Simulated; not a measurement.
# NbS2, PBEsol: a self-consistent calculation at fixed positions

Program: an electronic-structure code (development build), plane waves with its own PAW datasets. The cell is a known structure type with other elements put in, at an estimated volume. It was generated, and needn't be a real material.

## Input

Lengths are in Å, energies in eV and positions fractional. Keys for the starting density, mixing and convergence are left out.

```yaml
crystal:
  lattice:
    - [1.645314, 2.849764, 0.0]
    - [-1.645314, 2.849764, 0.0]
    - [0.0, -1.899842, 6.042734]
  atoms:
    - { symbol: Nb, position: [0.0, 0.0, 0.0] }
    - { symbol: S, position: [0.25, 0.25, 0.75] }
    - { symbol: S, position: [0.75, 0.75, 0.25] }
kpoints:
  mp_grid: { grid: [6, 6, 3], shift: [0.0, 0.0, 0.0] }
magnetization:
  spin_polarized: false
scf:
  occupations: { method: gaussian, width: 0.0193 }
  lower_state_search: "off"
hamiltonian:
  pseudopotentials: { kind: paw }
  xc: pbesol
basis:
  ecutwfc: 420
```

## Result

- Free energy: -6268.3848 eV per cell, -2089.4616 eV per atom (its zero depends on the PAW datasets)
- Energy extrapolated to zero smearing: -6268.3845 eV per cell
- Valence electrons: 25
- k-points at the start of the run: 34
- Spin: not polarised

Electrons near each atom are the smooth valence density's integral over a sphere (radii in Å: Nb 1.40, S 1.32). The spheres may overlap, only waves up to 11 Å⁻¹ are summed, and the values aren't ionic charges.

| Atom | Electrons |
|---|---|
| Nb 1 | 11.65 |
| S 2 | 5.48 |
| S 3 | 5.48 |

Long-wave Fourier components of the smooth valence density, as the integral over the cell of the density times exp(-iG·r), in electrons:

| h k l | d, Å | Re | Im |
|---|---|---|---|
| 0 0 1 | 6.043 | 10.8 | 0.00 |
| 0 0 2 | 3.021 | 1.49 | 0.00 |
| 0 1 0 | 2.815 | 6.27 | 0.00 |
| 1 1 -1 | 2.815 | 6.27 | 0.00 |
| 1 0 0 | 2.815 | 6.27 | 0.00 |
| 0 1 -1 | 2.719 | 1.68 | 0.00 |
| 1 1 0 | 2.719 | 1.68 | 0.00 |
| 1 0 -1 | 2.719 | 1.68 | 0.00 |
| 0 1 1 | 2.413 | 8.30 | 0.00 |
| 1 0 1 | 2.413 | 8.30 | 0.00 |
| 1 1 -2 | 2.413 | 8.30 | 0.00 |
| 0 1 -2 | 2.240 | 4.41 | 0.00 |
| 1 0 -2 | 2.240 | 4.41 | 0.00 |
| 1 1 1 | 2.240 | 4.41 | 0.00 |

This state isn't known to be the ground state.
